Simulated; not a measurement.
# Br6C2H2Cu, a composed functional: a self-consistent calculation at fixed positions

Program: an electronic-structure code (development build), plane waves with its own PAW datasets. The cell is a crystal's, with a point defect. It was generated, and needn't be a real material.

## Input

Lengths are in Å, energies in eV and positions fractional. Keys for the starting density, mixing and convergence are left out.

```yaml
crystal:
  lattice:
    - [3.273113, 5.672789, 0.103347]
    - [-3.170743, 5.613685, -0.045989]
    - [0.172059, 0.038154, 7.576123]
  atoms:
    - { symbol: Br, position: [0.696583, 0.940594, 0.989147] }
    - { symbol: Br, position: [0.040836, 0.632476, 0.498766] }
    - { symbol: Br, position: [0.380274, 0.692698, 0.982427] }
    - { symbol: Br, position: [0.291274, 0.067189, 0.502643] }
    - { symbol: Br, position: [0.949667, 0.369024, 0.976102] }
    - { symbol: Br, position: [0.655981, 0.280453, 0.500229] }
    - { symbol: C, position: [0.662911, 0.683417, 0.076551] }
    - { symbol: C, position: [0.340439, 0.307362, 0.571593] }
    - { symbol: H, position: [0.665062, 0.663161, 0.23179] }
    - { symbol: H, position: [0.338831, 0.363976, 0.715936] }
    - { symbol: Cu, position: [0.267144, 0.379692, 0.171962] }
kpoints:
  mp_grid: { grid: [3, 3, 3], shift: [0.0, 0.0, 0.5] }
magnetization:
  spin_polarized: false
scf:
  occupations: { method: fermi_dirac }
  lower_state_search: "off"
hamiltonian:
  pseudopotentials: { kind: paw }
  xc: { exchange: { slater: 0.74, rpw86: 0.26 }, correlation: lda }
basis:
  ecutwfc: 420
```

## Result

- Free energy: -23529.5337 eV per cell, -2139.0485 eV per atom (its zero depends on the PAW datasets)
- Energy extrapolated to zero smearing: -23529.4445 eV per cell
- Valence electrons: 71
- k-points at the start of the run: 14
- Spin: not polarised

Electrons near each atom are the smooth valence density's integral over a sphere (radii in Å: Br 1.40, C 1.06, H 0.66, Cu 1.40). The spheres may overlap, only waves up to 11 Å⁻¹ are summed, and the values aren't ionic charges.

| Atom | Electrons |
|---|---|
| Br 1 | 6.17 |
| Br 2 | 6.03 |
| Br 3 | 6.11 |
| Br 4 | 6.29 |
| Br 5 | 6.08 |
| Br 6 | 6.06 |
| C 7 | 3.89 |
| C 8 | 3.96 |
| H 9 | 0.74 |
| H 10 | 0.79 |
| Cu 11 | 18.04 |

Long-wave Fourier components of the smooth valence density, as its integral over the cell times exp(-iG·r), in electrons:

| h k l | d, Å | Re | Im |
|---|---|---|---|
| 0 0 1 | 7.570 | 8.16 | -14.0 |
| 1 1 0 | 5.642 | -16.8 | 13.4 |
| 1 0 0 | 5.636 | -5.94 | -16.2 |
| 0 1 0 | 5.549 | -16.4 | -12.4 |
| 1 0 1 | 4.621 | -13.2 | 3.14 |
| 0 1 -1 | 4.552 | 0.07 | -4.92 |
| 1 1 1 | 4.545 | 4.28 | 5.43 |
| 1 1 -1 | 4.503 | -13.6 | -12.3 |
| 1 0 -1 | 4.426 | 9.20 | -0.38 |
| 0 1 1 | 4.403 | -12.7 | 15.6 |
| 0 0 2 | 3.785 | 16.2 | -15.7 |
| 2 1 0 | 3.273 | 8.45 | 8.37 |
| 1 2 0 | 3.223 | 13.6 | -2.41 |
| 1 -1 0 | 3.219 | 9.02 | 10.2 |

This state isn't known to be the ground state.
